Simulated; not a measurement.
# ReBa2O6Be, PBE with spin-orbit coupling: a self-consistent calculation at fixed positions

Program: an electronic-structure code (development build), plane waves with its own PAW datasets. The cell is a known structure type with other elements put in, at an estimated volume. It was generated, and needn't be a real material.

## Input

Lengths are in Å, energies in eV and positions fractional. Keys for the starting density, mixing and convergence are left out.

```yaml
crystal:
  lattice:
    - [0.0, 5.748372, 0.0]
    - [5.748372, 0.0, 0.0]
    - [2.874186, 2.874186, -4.082582]
  atoms:
    - { symbol: Re, position: [0.0, 0.0, 0.0] }
    - { symbol: Ba, position: [0.75, 0.25, 0.5] }
    - { symbol: Ba, position: [0.25, 0.75, 0.5] }
    - { symbol: O, position: [0.257, 0.212, 0.0] }
    - { symbol: O, position: [0.212, 0.743, 0.0] }
    - { symbol: O, position: [0.743, 0.788, 0.0] }
    - { symbol: O, position: [0.788, 0.257, 0.0] }
    - { symbol: O, position: [0.231, 0.231, 0.538] }
    - { symbol: O, position: [0.769, 0.769, 0.462] }
    - { symbol: Be, position: [0.5, 0.5, 0.0] }
kpoints:
  mp_grid: { grid: [4, 4, 5], shift: [0.5, 0.5, 0.0] }
magnetization:
  noncollinear: true
  spin_orbit: true
scf:
  occupations: { method: gaussian, width: 0.0307 }
hamiltonian:
  pseudopotentials: { kind: paw_fr }
  xc: pbe
basis:
  ecutwfc: 420
```

## Result

- Free energy: -26307.3583 eV per cell, -2630.7358 eV per atom (its zero depends on the PAW datasets)
- Energy extrapolated to zero smearing: -26307.3547 eV per cell
- Valence electrons: 73
- k-points at the start of the run: 40
- Spin: spinor wavefunctions, with every site's spin moment under 0.01 μB

Electrons near each atom are the smooth valence density's integral over a sphere (radii in Å: Re 1.40, Ba 1.40, O 0.95, Be 1.31). The spheres may overlap, only waves up to 11 Å⁻¹ are summed, and the values aren't ionic charges.

| Atom | Electrons |
|---|---|
| Re 1 | 14.86 |
| Ba 2 | 7.41 |
| Ba 3 | 7.41 |
| O 4 | 5.71 |
| O 5 | 5.71 |
| O 6 | 5.71 |
| O 7 | 5.71 |
| O 8 | 5.72 |
| O 9 | 5.72 |
| Be 10 | 1.26 |

Long-wave Fourier components of the smooth valence density, as its integral over the cell times exp(-iG·r), in electrons:

| h k l | d, Å | Re | Im |
|---|---|---|---|
| 0 1 0 | 4.700 | 13.6 | 0.00 |
| 0 1 1 | 4.700 | 13.6 | 0.00 |
| 1 0 0 | 4.700 | 13.6 | 0.00 |
| 1 0 1 | 4.700 | 13.6 | 0.00 |
| 0 0 1 | 4.083 | 11.0 | 0.00 |
| 1 1 1 | 4.065 | 10.5 | 0.00 |
| 1 -1 0 | 4.065 | 10.5 | 0.00 |
| 1 1 0 | 2.881 | 5.55 | 0.00 |
| 1 1 2 | 2.881 | 5.56 | 0.00 |
| 1 -1 1 | 2.881 | 5.56 | 0.00 |
| 1 -1 -1 | 2.881 | 5.55 | 0.00 |
| 0 2 1 | 2.874 | 6.48 | 0.00 |
| 2 0 1 | 2.874 | 6.48 | 0.00 |
| 0 1 2 | 2.460 | 4.97 | 0.00 |

A later search on this cell and these settings reached a state 3.2 meV per atom lower, so the state above isn't the ground state.
